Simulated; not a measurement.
# P4K4Pd2, PBE0: a self-consistent calculation at fixed positions

Program: an electronic-structure code (development build), plane waves with its own PAW datasets. The cell is strained, with displaced atoms. It was generated, and needn't be a real material.

## Input

Lengths are in Å, energies in eV and positions fractional. Keys for the starting density, mixing and convergence are left out.

```yaml
crystal:
  lattice:
    - [6.383478, 0.030088, -0.045248]
    - [3.158839, -7.266583, -0.113716]
    - [0.042008, -0.077341, -5.921464]
  atoms:
    - { symbol: P, position: [0.287089, 0.771403, 0.761037] }
    - { symbol: P, position: [0.707176, 0.21988, 0.233567] }
    - { symbol: P, position: [0.064248, 0.226432, 0.268649] }
    - { symbol: P, position: [0.945999, 0.784664, 0.746484] }
    - { symbol: K, position: [0.412624, 0.175264, 0.740002] }
    - { symbol: K, position: [0.574064, 0.830352, 0.238644] }
    - { symbol: Pd, position: [0.994662, 0.007767, 0.013868] }
    - { symbol: Pd, position: [0.997117, 0.997004, 0.512938] }
    - { symbol: K, position: [0.712802, 0.587816, 0.77469] }
    - { symbol: K, position: [0.311454, 0.431908, 0.24995] }
kpoints:
  mp_grid: { grid: [2, 2, 2], shift: [0, 0, 0] }
magnetization:
  spin_polarized: false
scf:
  occupations: { method: fermi_dirac }
hamiltonian:
  pseudopotentials: { kind: paw }
  xc: pbe0
basis:
  ecutwfc: 420
```

## Result

The hybrid ran on the mesh above. Its free energy and density were then corrected to a 3×3×3 mesh, by adding the change that a PBE run showed between the two meshes.

- Free energy: -23132.1893 eV per cell, -2313.2189 eV per atom (its zero depends on the PAW datasets)
- Valence electrons: 92
- k-points at the start of the run: 8
- Spin: not polarised

Electrons near each atom are the smooth valence density's integral over a sphere (radii in Å: P 1.39, K 1.40, Pd 1.40). The spheres may overlap, only waves up to 11 Å⁻¹ are summed, and the values aren't ionic charges.

| Atom | Electrons |
|---|---|
| P 1 | 4.71 |
| P 2 | 4.66 |
| P 3 | 4.55 |
| P 4 | 4.86 |
| K 5 | 7.82 |
| K 6 | 7.82 |
| Pd 7 | 17.40 |
| Pd 8 | 17.49 |
| K 9 | 8.05 |
| K 10 | 8.06 |

Long-wave Fourier components of the smooth valence density, as its integral over the cell times exp(-iG·r), in electrons:

| h k l | d, Å | Re | Im |
|---|---|---|---|
| 0 1 0 | 7.280 | 29.9 | 0.18 |
| 0 0 1 | 5.920 | 1.36 | -0.16 |
| 1 0 0 | 5.866 | 20.0 | 0.35 |
| 1 1 0 | 5.825 | 22.7 | 0.83 |
| 0 1 1 | 4.652 | -8.58 | 0.78 |
| 0 1 -1 | 4.536 | 6.63 | 0.31 |
| 1 1 1 | 4.201 | 2.28 | -3.25 |
| 1 0 1 | 4.173 | -3.17 | 3.11 |
| 1 0 -1 | 4.161 | 1.52 | 0.53 |
| 1 1 -1 | 4.104 | -1.83 | -0.39 |
| 1 -1 0 | 3.881 | 33.7 | 1.05 |
| 1 2 0 | 3.846 | 33.2 | -0.79 |
| 0 2 0 | 3.640 | 16.9 | -1.29 |
| 1 2 1 | 3.268 | -21.4 | -0.58 |

This state isn't known to be the ground state.
